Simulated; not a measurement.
# Dy2O2Be2, r2SCAN +U: a self-consistent calculation at fixed positions

Program: an electronic-structure code (development build), plane waves with its own PAW datasets. The cell is a known structure type with other elements put in, at an estimated volume. It was generated, and needn't be a real material.

## Input

Lengths are in Å, energies in eV and positions fractional. Keys for the starting density, mixing and convergence are left out.

```yaml
crystal:
  lattice:
    - [3.556937, 0.0, 0.0]
    - [0.0, 3.556937, 0.0]
    - [0.0, 0.0, 6.192488]
  atoms:
    - { symbol: Dy, position: [0.0, 0.5, 0.18], spin: 5.0 }
    - { symbol: Dy, position: [0.5, 0.0, 0.82], spin: -5.0 }
    - { symbol: O, position: [0.0, 0.0, 0.0] }
    - { symbol: O, position: [0.5, 0.5, 0.0] }
    - { symbol: Be, position: [0.0, 0.5, 0.63] }
    - { symbol: Be, position: [0.5, 0.0, 0.37] }
kpoints:
  mp_grid: { grid: [5, 5, 3], shift: [0.5, 0.5, 0.0] }
magnetization:
  spin_polarized: true
scf:
  occupations: { method: fermi_dirac }
hamiltonian:
  pseudopotentials: { kind: paw }
  xc: r2scan
  hubbard:
    projectors: all-electron-ortho-atomic
    sites: [{ species: Dy, l: f, u_eff: 7.24 }]
    double_counting: amf
basis:
  ecutwfc: 500
```

## Result

- Free energy: -22578.3847 eV per cell, -3763.0641 eV per atom (its zero depends on the PAW datasets)
- Energy extrapolated to zero smearing: -22578.3632 eV per cell
- Valence electrons: 56
- k-points at the start of the run: 38 (the crystal's symmetry wasn't imposed)
- Spin: collinear
- Total spin moment of the cell: about 0.0 μB

Electrons near each atom are the smooth valence density's integral over a sphere (radii in Å: Dy 1.40, O 0.95, Be 1.31). The spheres may overlap, only waves up to 11 Å⁻¹ are summed, and the values aren't ionic charges. The spin moments are the program's own, from other spheres that don't overlap.

| Atom | Electrons | Spin moment, μB |
|---|---|---|
| Dy 1 | 18.37 | 0.97 |
| Dy 2 | 18.37 | -0.97 |
| O 3 | 5.96 | 0.00 |
| O 4 | 5.95 | 0.00 |
| Be 5 | 1.59 | 0.11 |
| Be 6 | 1.59 | -0.11 |

Long-wave Fourier components of the smooth valence density, as its integral over the cell times exp(-iG·r), in electrons:

| h k l | d, Å | Re | Im |
|---|---|---|---|
| 0 0 1 | 6.192 | 24.1 | 0.00 |
| 0 0 2 | 3.096 | -7.08 | 0.00 |
| 0 1 1 | 3.084 | 0.00 | 22.3 |
| 0 1 -1 | 3.084 | 0.00 | -22.3 |
| 1 0 1 | 3.084 | 0.00 | -22.3 |
| 1 0 -1 | 3.084 | 0.00 | 22.3 |
| 1 1 0 | 2.515 | -14.1 | 0.01 |
| 1 -1 0 | 2.515 | -14.2 | 0.00 |
| 0 1 2 | 2.335 | 0.00 | 16.0 |
| 0 1 -2 | 2.335 | 0.00 | -16.0 |
| 1 0 2 | 2.335 | 0.00 | -16.0 |
| 1 0 -2 | 2.335 | 0.00 | 16.0 |
| 1 1 1 | 2.330 | -1.06 | 0.01 |
| 1 1 -1 | 2.330 | -1.06 | 0.01 |

This state isn't known to be the ground state. An open f shell has many self-consistent states, and a run often ends in a higher one.
